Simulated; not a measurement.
# Ag3SI, BLYP: a self-consistent calculation at fixed positions

Program: an electronic-structure code (development build), plane waves with its own PAW datasets. The cell matches entry 1510007 of the Crystallography Open Database, at 0.984 times its volume per atom.

## Input

Lengths are in Å, energies in eV and positions fractional. Keys for the starting density, mixing and convergence are left out.

```yaml
crystal:
  lattice:
    - [4.84038633, 0.0, 0.0]
    - [0.0, 4.84038633, 0.0]
    - [0.0, 0.0, 4.84038633]
  atoms:
    - { symbol: Ag, position: [0.53, 0.8895, 0.0175] }
    - { symbol: Ag, position: [0.0175, 0.53, 0.8895] }
    - { symbol: Ag, position: [0.8895, 0.0175, 0.53] }
    - { symbol: S, position: [0.0319, 0.0319, 0.0319] }
    - { symbol: I, position: [0.5, 0.5, 0.5] }
kpoints:
  mp_grid: { grid: [4, 4, 4], shift: [0.5, 0.5, 0.5] }
magnetization:
  spin_polarized: false
scf:
  occupations: { method: fermi_dirac }
  lower_state_search: "off"
hamiltonian:
  pseudopotentials: { kind: paw }
  xc: blyp
basis:
  ecutwfc: 420
```

## Result

- Free energy: -31254.7745 eV per cell, -6250.9549 eV per atom (its zero depends on the PAW datasets)
- Energy extrapolated to zero smearing: -31254.7744 eV per cell
- Valence electrons: 80
- k-points at the start of the run: 12
- Spin: not polarised

Electrons near each atom are the smooth valence density's integral over a sphere (radii in Å: Ag 1.40, S 1.32, I 1.40). The spheres may overlap, only waves up to 11 Å⁻¹ are summed, and the values aren't ionic charges.

| Atom | Electrons |
|---|---|
| Ag 1 | 18.04 |
| Ag 2 | 18.04 |
| Ag 3 | 18.04 |
| S 4 | 5.47 |
| I 5 | 15.13 |

Long-wave Fourier components of the smooth valence density, as its integral over the cell times exp(-iG·r), in electrons:

| h k l | d, Å | Re | Im |
|---|---|---|---|
| 0 0 1 | 4.840 | 3.17 | 10.6 |
| 0 1 0 | 4.840 | 3.17 | 10.6 |
| 1 0 0 | 4.840 | 3.17 | 10.6 |
| 0 1 1 | 3.423 | 0.46 | 3.71 |
| 0 1 -1 | 3.423 | 1.53 | 19.5 |
| 1 0 1 | 3.423 | 0.46 | 3.71 |
| 1 0 -1 | 3.423 | 1.53 | -19.5 |
| 1 1 0 | 3.423 | 0.46 | 3.71 |
| 1 -1 0 | 3.423 | 1.53 | 19.5 |
| 1 1 1 | 2.795 | -40.8 | -15.2 |
| 1 1 -1 | 2.795 | -32.1 | -5.71 |
| 1 -1 1 | 2.795 | -32.1 | -5.71 |
| 1 -1 -1 | 2.795 | -32.1 | 5.71 |
| 0 0 2 | 2.420 | 31.6 | 3.53 |

This state isn't known to be the ground state.
